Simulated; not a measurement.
# SeRb2Cl6, PBE: a self-consistent calculation at fixed positions

Program: an electronic-structure code (development build), plane waves with its own PAW datasets. The cell is strained, with displaced atoms. It was generated, and needn't be a real material. It carries a charge of +1 e.

## Input

Lengths are in Å, energies in eV and positions fractional. Keys for the starting density, mixing and convergence are left out.

```yaml
crystal:
  lattice:
    - [0.002265, 4.991034, 5.131947]
    - [4.917701, 0.093244, 5.040968]
    - [4.918235, 4.900588, 0.092711]
  atoms:
    - { symbol: Se, position: [0.021624, 0.930568, 0.033015], spin: 0.1111 }
    - { symbol: Rb, position: [0.279736, 0.175115, 0.301152], spin: 0.1111 }
    - { symbol: Rb, position: [0.777332, 0.766288, 0.711093], spin: 0.1111 }
    - { symbol: Cl, position: [0.759366, 0.260328, 0.225595], spin: 0.1111 }
    - { symbol: Cl, position: [0.275239, 0.71885, 0.261552], spin: 0.1111 }
    - { symbol: Cl, position: [0.271524, 0.728021, 0.792979], spin: 0.1111 }
    - { symbol: Cl, position: [0.751553, 0.229007, 0.777731], spin: 0.1111 }
    - { symbol: Cl, position: [0.259368, 0.237308, 0.747014], spin: 0.1111 }
    - { symbol: Cl, position: [0.725887, 0.804897, 0.237687], spin: 0.1111 }
kpoints:
  mp_grid: { grid: [3, 3, 3], shift: [0.0, 0.5, 0.0] }
magnetization:
  spin_polarized: true
scf:
  occupations: { method: fermi_dirac, width: 0.02 }
hamiltonian:
  pseudopotentials: { kind: paw }
  xc: pbe
basis:
  ecutwfc: 420
total_charge: 1.0
```

## Result

- Free energy: -18492.3532 eV per cell, -2054.7059 eV per atom (its zero depends on the PAW datasets)
- Energy extrapolated to zero smearing: -18492.3493 eV per cell
- Valence electrons: 75
- k-points at the start of the run: 14
- Spin: collinear
- Total spin moment of the cell: about 1.0 μB

Electrons near each atom are the smooth valence density's integral over a sphere (radii in Å: Se 1.40, Rb 1.40, Cl 1.28). The spheres may overlap, only waves up to 11 Å⁻¹ are summed, and the values aren't ionic charges. The spin moments are the program's own, from other spheres that don't overlap.

| Atom | Electrons | Spin moment, μB |
|---|---|---|
| Se 1 | 14.88 | 0.01 |
| Rb 2 | 7.46 | 0.00 |
| Rb 3 | 7.44 | 0.00 |
| Cl 4 | 6.03 | 0.29 |
| Cl 5 | 6.11 | 0.04 |
| Cl 6 | 6.20 | 0.02 |
| Cl 7 | 6.05 | 0.21 |
| Cl 8 | 6.03 | 0.25 |
| Cl 9 | 6.21 | 0.01 |

Long-wave Fourier components of the smooth valence density, as the integral over the cell of the density times exp(-iG·r), in electrons:

| h k l | d, Å | Re | Im |
|---|---|---|---|
| 1 1 1 | 5.788 | 16.6 | 0.89 |
| 1 0 0 | 5.784 | 11.2 | -1.79 |
| 0 0 1 | 5.647 | 13.0 | -2.82 |
| 0 1 0 | 5.646 | 17.2 | 5.87 |
| 1 1 0 | 5.037 | 11.1 | 5.03 |
| 0 1 1 | 4.917 | 10.8 | 0.93 |
| 1 0 1 | 4.897 | 10.8 | -0.18 |
| 2 1 1 | 3.578 | 12.6 | -3.40 |
| 1 2 1 | 3.519 | 11.5 | 10.4 |
| 1 0 -1 | 3.518 | 12.6 | 0.12 |
| 1 1 2 | 3.471 | 13.3 | 0.83 |
| 1 -1 0 | 3.469 | 10.0 | -5.12 |
| 0 1 -1 | 3.448 | 9.20 | 8.55 |
| 2 2 1 | 3.055 | 11.3 | 4.02 |

This state isn't known to be the ground state.
